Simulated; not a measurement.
# Na4SSeBr2, r2SCAN: a self-consistent calculation at fixed positions

Program: an electronic-structure code (development build), plane waves with its own PAW datasets. The cell is a crystal's, with a point defect. It was generated, and needn't be a real material.

## Input

Lengths are in Å, energies in eV and positions fractional. Keys for the starting density, mixing and convergence are left out.

```yaml
crystal:
  lattice:
    - [6.796628, -0.010471, 0.047142]
    - [-0.006422, 4.256603, 0.062771]
    - [0.048781, 0.105833, 6.911624]
  atoms:
    - { symbol: Na, position: [0.549312, 0.999726, 0.739863] }
    - { symbol: Na, position: [0.003288, 0.500873, 0.767487] }
    - { symbol: Na, position: [0.515118, 0.995056, 0.247599] }
    - { symbol: Na, position: [0.978373, 0.497834, 0.258175] }
    - { symbol: S, position: [0.178261, 0.99011, 0.494822] }
    - { symbol: Se, position: [0.355046, 0.507567, 0.003805] }
    - { symbol: Br, position: [0.698709, 0.5232, 0.502137] }
    - { symbol: Br, position: [0.842492, 0.987693, 0.995426] }
kpoints:
  mp_grid: { grid: [3, 4, 3], shift: [0.5, 0.5, 0.0] }
magnetization:
  spin_polarized: false
scf:
  occupations: { method: fermi_dirac }
  lower_state_search: "off"
hamiltonian:
  pseudopotentials: { kind: paw }
  xc: r2scan
basis:
  ecutwfc: 500
```

## Result

- Free energy: -17932.3669 eV per cell, -2241.5459 eV per atom (its zero depends on the PAW datasets)
- Energy extrapolated to zero smearing: -17932.2177 eV per cell
- Valence electrons: 72
- k-points at the start of the run: 18
- Spin: not polarised

Electrons near each atom are the smooth valence density's integral over a sphere (radii in Å: Na 1.40, S 1.32, Se 1.40, Br 1.40). The spheres may overlap, only waves up to 11 Å⁻¹ are summed, and the values aren't ionic charges.

| Atom | Electrons |
|---|---|
| Na 1 | 8.30 |
| Na 2 | 8.28 |
| Na 3 | 8.28 |
| Na 4 | 8.33 |
| S 5 | 5.04 |
| Se 6 | 14.82 |
| Br 7 | 6.19 |
| Br 8 | 6.17 |

Long-wave Fourier components of the smooth valence density, as its integral over the cell times exp(-iG·r), in electrons:

| h k l | d, Å | Re | Im |
|---|---|---|---|
| 0 0 1 | 6.909 | 9.62 | -0.33 |
| 1 0 0 | 6.796 | -5.04 | -1.51 |
| 1 0 1 | 4.879 | -6.13 | -6.97 |
| 1 0 -1 | 4.811 | -4.12 | -8.11 |
| 0 1 0 | 4.255 | -8.96 | 2.11 |
| 0 1 1 | 3.673 | -8.51 | 0.37 |
| 1 -1 0 | 3.612 | -15.6 | 8.66 |
| 1 1 0 | 3.601 | -15.9 | 7.53 |
| 0 1 -1 | 3.575 | -8.66 | -0.15 |
| 0 0 2 | 3.454 | -5.32 | 0.91 |
| 2 0 0 | 3.398 | 17.0 | 6.25 |
| 1 1 1 | 3.237 | 4.13 | 17.5 |
| 1 -1 -1 | 3.225 | 7.95 | 17.4 |
| 1 -1 1 | 3.178 | 3.75 | 17.4 |

This state isn't known to be the ground state.
